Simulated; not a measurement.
# F12I2Mn2, r2SCAN: a self-consistent calculation at fixed positions

Program: an electronic-structure code (development build), plane waves with its own PAW datasets. The cell is a known structure type with other elements put in, at an estimated volume. It was generated, and needn't be a real material.

## Input

Lengths are in Å, energies in eV and positions fractional. Keys for the starting density, mixing and convergence are left out.

```yaml
crystal:
  lattice:
    - [5.429843, 0.0, 0.0]
    - [0.0, 5.845495, 0.0]
    - [-1.731609, 0.0, 8.595555]
  atoms:
    - { symbol: F, position: [0.353, 0.061, 0.293] }
    - { symbol: F, position: [0.647, 0.561, 0.707] }
    - { symbol: F, position: [0.807, 0.902, 0.424] }
    - { symbol: F, position: [0.193, 0.402, 0.576] }
    - { symbol: F, position: [0.724, 0.46, 0.377] }
    - { symbol: F, position: [0.276, 0.96, 0.623] }
    - { symbol: F, position: [0.291, 0.014, 0.954] }
    - { symbol: F, position: [0.709, 0.514, 0.046] }
    - { symbol: F, position: [0.182, 0.428, 0.922] }
    - { symbol: F, position: [0.818, 0.928, 0.078] }
    - { symbol: I, position: [0.453, 0.248, 0.6721] }
    - { symbol: I, position: [0.547, 0.748, 0.3279] }
    - { symbol: Mn, position: [0.2596, 0.25, 0.0917] }
    - { symbol: Mn, position: [0.7404, 0.75, 0.9083] }
    - { symbol: F, position: [0.228, 0.547, 0.228] }
    - { symbol: F, position: [0.772, 0.047, 0.772] }
kpoints:
  mp_grid: { grid: [4, 3, 2], shift: [0.5, 0.0, 0.5] }
magnetization:
  spin_polarized: false
scf:
  occupations: { method: fermi_dirac }
  lower_state_search: "off"
hamiltonian:
  pseudopotentials: { kind: paw }
  xc: r2scan
total_charge: 1
basis:
  ecutwfc: 500
```

## Result

- Free energy: -32570.4945 eV per cell, -2035.6559 eV per atom (its zero depends on the PAW datasets)
- Energy extrapolated to zero smearing: -32570.2287 eV per cell
- Valence electrons: 147
- k-points at the start of the run: 8
- Spin: not polarised

Electrons near each atom are the smooth valence density's integral over a sphere (radii in Å: F 0.96, I 1.40, Mn 1.40). The spheres may overlap, only waves up to 11 Å⁻¹ are summed, and the values aren't ionic charges.

| Atom | Electrons |
|---|---|
| F 1 | 6.70 |
| F 2 | 6.70 |
| F 3 | 6.82 |
| F 4 | 6.82 |
| F 5 | 6.69 |
| F 6 | 6.69 |
| F 7 | 6.65 |
| F 8 | 6.65 |
| F 9 | 6.67 |
| F 10 | 6.67 |
| I 11 | 15.52 |
| I 12 | 15.52 |
| Mn 13 | 14.49 |
| Mn 14 | 14.49 |
| F 15 | 6.68 |
| F 16 | 6.68 |

Long-wave Fourier components of the smooth valence density, as its integral over the cell times exp(-iG·r), in electrons:

| h k l | d, Å | Re | Im |
|---|---|---|---|
| 0 0 1 | 8.596 | 10.4 | 0.00 |
| 1 0 0 | 5.323 | -29.0 | 0.00 |
| 1 0 -1 | 4.988 | 17.9 | 0.00 |
| 0 1 1 | 4.834 | 12.9 | 3.17 |
| 0 1 -1 | 4.834 | -12.9 | -3.17 |
| 0 0 2 | 4.298 | -1.86 | 0.00 |
| 1 0 1 | 4.172 | 5.38 | 0.00 |
| 1 1 0 | 3.936 | -39.4 | -1.69 |
| 1 -1 0 | 3.936 | 39.4 | -1.69 |
| 1 1 -1 | 3.794 | -2.78 | -0.33 |
| 1 -1 -1 | 3.794 | 2.78 | -0.33 |
| 1 0 -2 | 3.722 | 48.5 | 0.00 |
| 0 1 2 | 3.463 | -32.3 | 2.45 |
| 0 1 -2 | 3.463 | 32.3 | -2.45 |

This state isn't known to be the ground state.
